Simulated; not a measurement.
# O8Zn2Ag4Ge2, r2SCAN: a self-consistent calculation at fixed positions

Program: an electronic-structure code (development build), plane waves with its own PAW datasets. The cell is strained, with displaced atoms. It was generated, and needn't be a real material.

## Input

Lengths are in Å, energies in eV and positions fractional. Keys for the starting density, mixing and convergence are left out.

```yaml
crystal:
  lattice:
    - [7.039901, -0.145962, -0.020185]
    - [-0.114899, 5.611794, 0.049661]
    - [0.007747, 0.048209, 5.313024]
  atoms:
    - { symbol: O, position: [0.272839, 0.765376, 0.356104] }
    - { symbol: O, position: [0.764772, 0.214932, 0.828337] }
    - { symbol: Zn, position: [0.99523, 0.182726, 0.008741] }
    - { symbol: Zn, position: [0.519355, 0.81373, 0.509878] }
    - { symbol: O, position: [0.751582, 0.624595, 0.421273] }
    - { symbol: O, position: [0.250368, 0.335566, 0.940207] }
    - { symbol: O, position: [0.534264, 0.124521, 0.393744] }
    - { symbol: O, position: [0.031211, 0.910134, 0.894338] }
    - { symbol: Ag, position: [0.742906, 0.693242, 0.997033] }
    - { symbol: Ag, position: [0.272277, 0.278905, 0.521373] }
    - { symbol: Ge, position: [0.242854, 0.68586, 0.983174] }
    - { symbol: Ge, position: [0.778721, 0.31131, 0.505513] }
    - { symbol: O, position: [0.930372, 0.176521, 0.34999] }
    - { symbol: O, position: [0.43065, 0.8467, 0.828835] }
    - { symbol: Ag, position: [0.502415, 0.204442, 0.997393] }
    - { symbol: Ag, position: [0.99939, 0.791687, 0.524266] }
kpoints:
  mp_grid: { grid: [3, 3, 4], shift: [0.5, 0.5, 0.0] }
magnetization:
  spin_polarized: false
scf:
  occupations: { method: fermi_dirac }
  lower_state_search: "off"
hamiltonian:
  pseudopotentials: { kind: paw }
  xc: r2scan
basis:
  ecutwfc: 500
```

## Result

- Free energy: -50212.9585 eV per cell, -3138.3099 eV per atom (its zero depends on the PAW datasets)
- Energy extrapolated to zero smearing: -50212.9346 eV per cell
- Valence electrons: 176
- k-points at the start of the run: 19
- Spin: not polarised

Electrons near each atom are the smooth valence density's integral over a sphere (radii in Å: O 0.95, Zn 1.40, Ag 1.40, Ge 1.40). The spheres may overlap, only waves up to 11 Å⁻¹ are summed, and the values aren't ionic charges.

| Atom | Electrons |
|---|---|
| O 1 | 5.63 |
| O 2 | 5.78 |
| Zn 3 | 12.74 |
| Zn 4 | 12.26 |
| O 5 | 5.75 |
| O 6 | 5.69 |
| O 7 | 5.72 |
| O 8 | 5.79 |
| Ag 9 | 17.89 |
| Ag 10 | 17.94 |
| Ge 11 | 13.46 |
| Ge 12 | 14.87 |
| O 13 | 5.95 |
| O 14 | 5.79 |
| Ag 15 | 18.38 |
| Ag 16 | 18.33 |

Long-wave Fourier components of the smooth valence density, as the integral over the cell of the density times exp(-iG·r), in electrons:

| h k l | d, Å | Re | Im |
|---|---|---|---|
| 1 0 0 | 7.035 | -0.55 | 2.05 |
| 0 1 0 | 5.607 | 8.71 | -2.76 |
| 0 0 1 | 5.312 | -0.95 | 7.27 |
| 1 -1 0 | 4.476 | 2.02 | -11.5 |
| 1 1 0 | 4.300 | -2.57 | 6.42 |
| 1 0 -1 | 4.241 | -10.6 | -0.25 |
| 1 0 1 | 4.238 | -4.17 | -0.10 |
| 0 1 1 | 3.891 | -2.11 | 1.52 |
| 0 1 -1 | 3.823 | 1.06 | -2.71 |
| 2 0 0 | 3.518 | -5.35 | 9.36 |
| 1 -1 -1 | 3.448 | 3.37 | 2.53 |
| 1 -1 1 | 3.398 | 4.25 | 5.50 |
| 1 1 1 | 3.364 | -0.11 | 4.25 |
| 1 1 -1 | 3.321 | 7.23 | 3.28 |

This state isn't known to be the ground state.
